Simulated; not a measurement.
# B2Os2Nd, a composed functional: a self-consistent calculation at fixed positions

Program: an electronic-structure code (development build), plane waves with its own PAW datasets. The cell is a known structure type with other elements put in, at an estimated volume. It was generated, and needn't be a real material.

## Input

Lengths are in Å, energies in eV and positions fractional. Keys for the starting density, mixing and convergence are left out.

```yaml
crystal:
  lattice:
    - [0.0, 3.849467, 0.0]
    - [3.849467, 0.0, 0.0]
    - [1.924733, 1.924733, -4.566659]
  atoms:
    - { symbol: B, position: [0.375, 0.375, 0.25] }
    - { symbol: B, position: [0.625, 0.625, 0.75] }
    - { symbol: Os, position: [0.75, 0.25, 0.5] }
    - { symbol: Os, position: [0.25, 0.75, 0.5] }
    - { symbol: Nd, position: [0.0, 0.0, 0.0] }
kpoints:
  mp_grid: { grid: [5, 5, 4], shift: [0.5, 0.5, 0.5] }
magnetization:
  spin_polarized: false
scf:
  occupations: { method: gaussian, width: 0.2007 }
  lower_state_search: "off"
hamiltonian:
  pseudopotentials: { kind: paw }
  xc:
    exchange: { pbe: { weight: 1.0, kappa: 0.565, mu: 0.1946 } }
    correlation: { pbe: { weight: 1.0, beta: 0.0638 } }
basis:
  ecutwfc: 420
```

## Result

- Free energy: -30288.6746 eV per cell, -6057.7349 eV per atom (its zero depends on the PAW datasets)
- Energy extrapolated to zero smearing: -30288.5305 eV per cell
- Valence electrons: 52
- k-points at the start of the run: 30
- Spin: not polarised

Electrons near each atom are the smooth valence density's integral over a sphere (radii in Å: B 1.15, Os 1.40, Nd 1.40). The spheres may overlap, only waves up to 11 Å⁻¹ are summed, and the values aren't ionic charges.

| Atom | Electrons |
|---|---|
| B 1 | 2.96 |
| B 2 | 2.96 |
| Os 3 | 15.25 |
| Os 4 | 15.25 |
| Nd 5 | 11.74 |

Long-wave Fourier components of the smooth valence density, as its integral over the cell times exp(-iG·r), in electrons:

| h k l | d, Å | Re | Im |
|---|---|---|---|
| 0 0 1 | 4.567 | -15.0 | 0.00 |
| 0 1 1 | 3.547 | 5.50 | 0.00 |
| 1 0 1 | 3.547 | 5.50 | 0.00 |
| 0 1 0 | 3.547 | 5.50 | 0.00 |
| 1 0 0 | 3.547 | 5.50 | 0.00 |
| 1 1 1 | 2.722 | -8.28 | 0.00 |
| 1 -1 0 | 2.722 | -8.28 | 0.00 |
| 0 1 -1 | 2.388 | 5.77 | 0.00 |
| 1 0 -1 | 2.388 | 5.77 | 0.00 |
| 0 1 2 | 2.388 | 5.77 | 0.00 |
| 1 0 2 | 2.388 | 5.77 | 0.00 |
| 1 1 0 | 2.338 | 17.6 | 0.00 |
| 1 1 2 | 2.338 | 17.6 | 0.00 |
| 1 -1 1 | 2.338 | 17.6 | 0.00 |

This state isn't known to be the ground state.
